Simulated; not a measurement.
# Se6B2Tl2, PBE: a self-consistent calculation at fixed positions

Program: an electronic-structure code (development build), plane waves with its own PAW datasets. The cell is strained, with displaced atoms. It was generated, and needn't be a real material.

## Input

Lengths are in Å, energies in eV and positions fractional. Keys for the starting density, mixing and convergence are left out.

```yaml
crystal:
  lattice:
    - [-3.052251, -0.10339, 6.489443]
    - [6.489104, 0.012713, -0.054532]
    - [1.730909, 6.116455, 3.125618]
  atoms:
    - { symbol: Se, position: [0.065325, 0.089776, 0.8815] }
    - { symbol: Se, position: [0.953338, 0.471025, 0.121998] }
    - { symbol: B, position: [0.731213, 0.819317, 0.04483] }
    - { symbol: B, position: [0.772856, 0.35083, 0.956397] }
    - { symbol: Se, position: [0.529426, 0.963809, 0.096411] }
    - { symbol: Se, position: [0.627311, 0.570999, 0.894158] }
    - { symbol: Se, position: [0.700479, 0.596688, 0.331405] }
    - { symbol: Se, position: [0.032234, 0.410474, 0.666768] }
    - { symbol: Tl, position: [0.111189, 0.070476, 0.350617] }
    - { symbol: Tl, position: [0.451612, 0.927198, 0.659058] }
kpoints:
  mp_grid: { grid: [3, 4, 3], shift: [0.5, 0.0, 0.0] }
magnetization:
  spin_polarized: false
scf:
  occupations: { method: fermi_dirac }
  lower_state_search: "off"
hamiltonian:
  pseudopotentials: { kind: paw }
  xc: pbe
basis:
  ecutwfc: 420
```

## Result

- Free energy: -56016.6441 eV per cell, -5601.6644 eV per atom (its zero depends on the PAW datasets)
- Energy extrapolated to zero smearing: -56016.6411 eV per cell
- Valence electrons: 128
- k-points at the start of the run: 19
- Spin: not polarised

Electrons near each atom are the smooth valence density's integral over a sphere (radii in Å: Se 1.40, B 1.15, Tl 1.40). The spheres may overlap, only waves up to 11 Å⁻¹ are summed, and the values aren't ionic charges.

| Atom | Electrons |
|---|---|
| Se 1 | 15.11 |
| Se 2 | 15.01 |
| B 3 | 2.99 |
| B 4 | 2.85 |
| Se 5 | 15.18 |
| Se 6 | 15.09 |
| Se 7 | 14.99 |
| Se 8 | 14.99 |
| Tl 9 | 11.12 |
| Tl 10 | 11.12 |

Long-wave Fourier components of the smooth valence density, as its integral over the cell times exp(-iG·r), in electrons:

| h k l | d, Å | Re | Im |
|---|---|---|---|
| 0 0 1 | 6.160 | 22.3 | 0.74 |
| 1 0 0 | 5.794 | 10.3 | 16.6 |
| 1 -1 0 | 5.749 | 1.00 | 1.65 |
| 1 0 1 | 5.653 | 9.22 | 16.1 |
| 0 1 0 | 5.303 | -5.95 | 0.09 |
| 0 1 1 | 5.265 | 9.01 | 1.58 |
| 1 -1 -1 | 4.240 | 12.8 | 2.09 |
| 1 -1 1 | 4.167 | -14.4 | 0.45 |
| 1 1 1 | 3.625 | 1.07 | 1.47 |
| 1 0 -1 | 3.514 | -14.8 | 7.43 |
| 2 -1 0 | 3.440 | 14.7 | 11.9 |
| 1 0 2 | 3.420 | -14.3 | 4.99 |
| 2 -1 1 | 3.390 | -16.7 | -9.08 |
| 0 1 -1 | 3.376 | -5.87 | -0.99 |

This state isn't known to be the ground state.
